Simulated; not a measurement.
# Rh3Np, a composed functional: a self-consistent calculation at fixed positions

Program: an electronic-structure code (development build), plane waves with its own PAW datasets. The cell matches entry 1523565 of the Crystallography Open Database, at 1.027 times its volume per atom.

## Input

Lengths are in Å, energies in eV and positions fractional. Keys for the starting density, mixing and convergence are left out.

```yaml
crystal:
  lattice:
    - [4.069944, 0.0, 0.0]
    - [0.0, 4.069944, 0.0]
    - [0.0, 0.0, 4.069944]
  atoms:
    - { symbol: Rh, position: [0.0, 0.5, 0.5] }
    - { symbol: Rh, position: [0.5, 0.0, 0.5] }
    - { symbol: Rh, position: [0.5, 0.5, 0.0] }
    - { symbol: Np, position: [0.0, 0.0, 0.0] }
kpoints:
  mp_grid: { grid: [5, 5, 5], shift: [0.5, 0.5, 0.5] }
magnetization:
  spin_polarized: false
scf:
  occupations: { method: gaussian, width: 0.1166 }
  lower_state_search: standard
hamiltonian:
  pseudopotentials: { kind: paw }
  xc: { exchange: r2scan, correlation: pbe }
basis:
  ecutwfc: 500
```

## Result

- Free energy: -33814.8861 eV per cell, -8453.7215 eV per atom (its zero depends on the PAW datasets)
- Energy extrapolated to zero smearing: -33814.8545 eV per cell
- Valence electrons: 66
- k-points at the start of the run: 63 (the crystal's symmetry wasn't imposed)
- Spin: not polarised

Electrons near each atom are the smooth valence density's integral over a sphere (radii in Å: Rh 1.40, Np 1.40). The spheres may overlap, only waves up to 11 Å⁻¹ are summed, and the values aren't ionic charges.

| Atom | Electrons |
|---|---|
| Rh 1 | 16.32 |
| Rh 2 | 16.32 |
| Rh 3 | 16.32 |
| Np 4 | 12.21 |

Long-wave Fourier components of the smooth valence density, as the integral over the cell of the density times exp(-iG·r), in electrons:

| h k l | d, Å | Re | Im |
|---|---|---|---|
| 0 0 1 | 4.070 | -3.92 | 0.00 |
| 0 1 0 | 4.070 | -3.92 | 0.00 |
| 1 0 0 | 4.070 | -3.92 | 0.00 |
| 0 1 1 | 2.878 | -4.33 | 0.00 |
| 0 1 -1 | 2.878 | -4.33 | 0.00 |
| 1 0 1 | 2.878 | -4.33 | 0.00 |
| 1 0 -1 | 2.878 | -4.33 | 0.00 |
| 1 1 0 | 2.878 | -4.33 | 0.00 |
| 1 -1 0 | 2.878 | -4.33 | 0.00 |
| 1 1 1 | 2.350 | 29.1 | 0.00 |
| 1 1 -1 | 2.350 | 29.1 | 0.00 |
| 1 -1 1 | 2.350 | 29.1 | 0.00 |
| 1 -1 -1 | 2.350 | 29.1 | 0.00 |
| 0 0 2 | 2.035 | 23.4 | 0.00 |

This state isn't known to be the ground state.
